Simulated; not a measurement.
# C3ON2H6, r2SCAN: a self-consistent calculation at fixed positions

Program: an electronic-structure code (development build), plane waves with its own PAW datasets. The system is an isolated atom, molecule or cluster in a periodic box.

## Input

Lengths are in Å, energies in eV and positions fractional. Keys for the starting density, mixing and convergence are left out.

```yaml
crystal:
  lattice:
    - [13.675891, 0.0, 0.0]
    - [0.0, 11.755812, 0.0]
    - [0.0, 0.0, 14.394679]
  atoms:
    - { symbol: C, position: [0.500271736, 0.482218267, 0.62735378] }
    - { symbol: C, position: [0.570734243, 0.457800367, 0.546237446] }
    - { symbol: O, position: [0.652730296, 0.415348389, 0.561406618] }
    - { symbol: C, position: [0.53336545, 0.484775371, 0.447291175] }
    - { symbol: "N", position: [0.446656255, 0.485863512, 0.427025727] }
    - { symbol: "N", position: [0.416788586, 0.513409036, 0.337448729] }
    - { symbol: H, position: [0.426854557, 0.499273835, 0.600273019] }
    - { symbol: H, position: [0.50108311, 0.403989307, 0.670070968] }
    - { symbol: H, position: [0.530572962, 0.551881978, 0.667128557] }
    - { symbol: H, position: [0.592004475, 0.506480461, 0.396197077] }
    - { symbol: H, position: [0.403594716, 0.596010693, 0.335548235] }
    - { symbol: H, position: [0.347269704, 0.473633714, 0.329929032] }
kpoints:
  mp_grid: { grid: [1, 1, 1], shift: [0.0, 0.0, 0.0] }
magnetization:
  spin_polarized: false
scf:
  occupations: { method: fermi_dirac }
  lower_state_search: "off"
hamiltonian:
  pseudopotentials: { kind: paw }
  xc: r2scan
basis:
  ecutwfc: 500
```

## Result

- Free energy: -2186.7428 eV per cell, -182.2286 eV per atom (its zero depends on the PAW datasets)
- Energy extrapolated to zero smearing: -2186.7428 eV per cell
- Valence electrons: 34
- k-points at the start of the run: 1
- Spin: not polarised

Electrons near each atom are the smooth valence density's integral over a sphere (radii in Å: C 1.06, O 0.95, N 1.02, H 0.66). The spheres may overlap, only waves up to 11 Å⁻¹ are summed, and the values aren't ionic charges.

| Atom | Electrons |
|---|---|
| C 1 | 4.62 |
| C 2 | 4.91 |
| O 3 | 5.89 |
| C 4 | 4.95 |
| N 5 | 5.62 |
| N 6 | 5.54 |
| H 7 | 0.87 |
| H 8 | 0.85 |
| H 9 | 0.88 |
| H 10 | 0.84 |
| H 11 | 1.02 |
| H 12 | 0.89 |

Long-wave Fourier components of the smooth valence density, as its integral over the cell times exp(-iG·r), in electrons:

| h k l | d, Å | Re | Im |
|---|---|---|---|
| 0 0 1 | 14.395 | -26.1 | -1.40 |
| 1 0 0 | 13.676 | -28.4 | 2.40 |
| 0 1 0 | 11.756 | -31.5 | -4.82 |
| 1 0 1 | 9.915 | 16.1 | -2.36 |
| 1 0 -1 | 9.915 | 27.1 | -5.00 |
| 0 1 1 | 9.105 | 26.4 | 6.25 |
| 0 1 -1 | 9.105 | 21.9 | 2.73 |
| 1 1 0 | 8.915 | 29.7 | 1.68 |
| 1 -1 0 | 8.915 | 23.4 | -5.02 |
| 1 1 1 | 7.579 | -19.6 | -0.97 |
| 1 1 -1 | 7.579 | -26.3 | 0.62 |
| 1 -1 1 | 7.579 | -10.8 | 3.72 |
| 1 -1 -1 | 7.579 | -24.1 | 8.39 |
| 0 0 2 | 7.197 | 9.29 | 0.29 |

This state isn't known to be the ground state.
